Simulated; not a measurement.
# Ta2As4, PBEsol: a self-consistent calculation at fixed positions

Program: an electronic-structure code (development build), plane waves with its own PAW datasets. The cell is a known structure type with other elements put in, at an estimated volume. It was generated, and needn't be a real material.

## Input

Lengths are in Å, energies in eV and positions fractional. Keys for the starting density, mixing and convergence are left out.

```yaml
crystal:
  lattice:
    - [3.820832, 0.0, 0.0]
    - [0.0, 3.820832, 0.0]
    - [0.0, 0.0, 7.91097]
  atoms:
    - { symbol: Ta, position: [0.0, 0.5, 0.281] }
    - { symbol: Ta, position: [0.5, 0.0, 0.719] }
    - { symbol: As, position: [0.0, 0.0, 0.0] }
    - { symbol: As, position: [0.5, 0.5, 0.0] }
    - { symbol: As, position: [0.0, 0.5, 0.639] }
    - { symbol: As, position: [0.5, 0.0, 0.361] }
kpoints:
  mp_grid: { grid: [5, 5, 3], shift: [0.0, 0.0, 0.5] }
magnetization:
  spin_polarized: false
scf:
  occupations: { method: fermi_dirac }
  lower_state_search: "off"
hamiltonian:
  pseudopotentials: { kind: paw }
  xc: pbesol
basis:
  ecutwfc: 420
```

## Result

- Free energy: -38865.6906 eV per cell, -6477.6151 eV per atom (its zero depends on the PAW datasets)
- Energy extrapolated to zero smearing: -38865.6311 eV per cell
- Valence electrons: 86
- k-points at the start of the run: 12
- Spin: not polarised

Electrons near each atom are the smooth valence density's integral over a sphere (radii in Å: Ta 1.40, As 1.40). The spheres may overlap, only waves up to 11 Å⁻¹ are summed, and the values aren't ionic charges.

| Atom | Electrons |
|---|---|
| Ta 1 | 10.97 |
| Ta 2 | 10.97 |
| As 3 | 14.10 |
| As 4 | 14.10 |
| As 5 | 14.15 |
| As 6 | 14.15 |

Long-wave Fourier components of the smooth valence density, as the integral over the cell of the density times exp(-iG·r), in electrons:

| h k l | d, Å | Re | Im |
|---|---|---|---|
| 0 0 1 | 7.911 | 5.45 | 0.00 |
| 0 0 2 | 3.955 | 3.55 | 0.00 |
| 0 1 1 | 3.441 | 0.00 | -2.01 |
| 0 1 -1 | 3.441 | 0.00 | 2.01 |
| 1 0 1 | 3.441 | 0.00 | 2.01 |
| 1 0 -1 | 3.441 | 0.00 | -2.01 |
| 0 1 2 | 2.748 | 0.00 | 14.3 |
| 0 1 -2 | 2.748 | 0.00 | -14.3 |
| 1 0 2 | 2.748 | 0.00 | -14.3 |
| 1 0 -2 | 2.748 | 0.00 | 14.3 |
| 1 1 0 | 2.702 | -11.3 | 0.00 |
| 1 -1 0 | 2.702 | -11.3 | 0.00 |
| 0 0 3 | 2.637 | 40.1 | 0.00 |
| 1 1 1 | 2.557 | 31.4 | 0.00 |

This state isn't known to be the ground state.
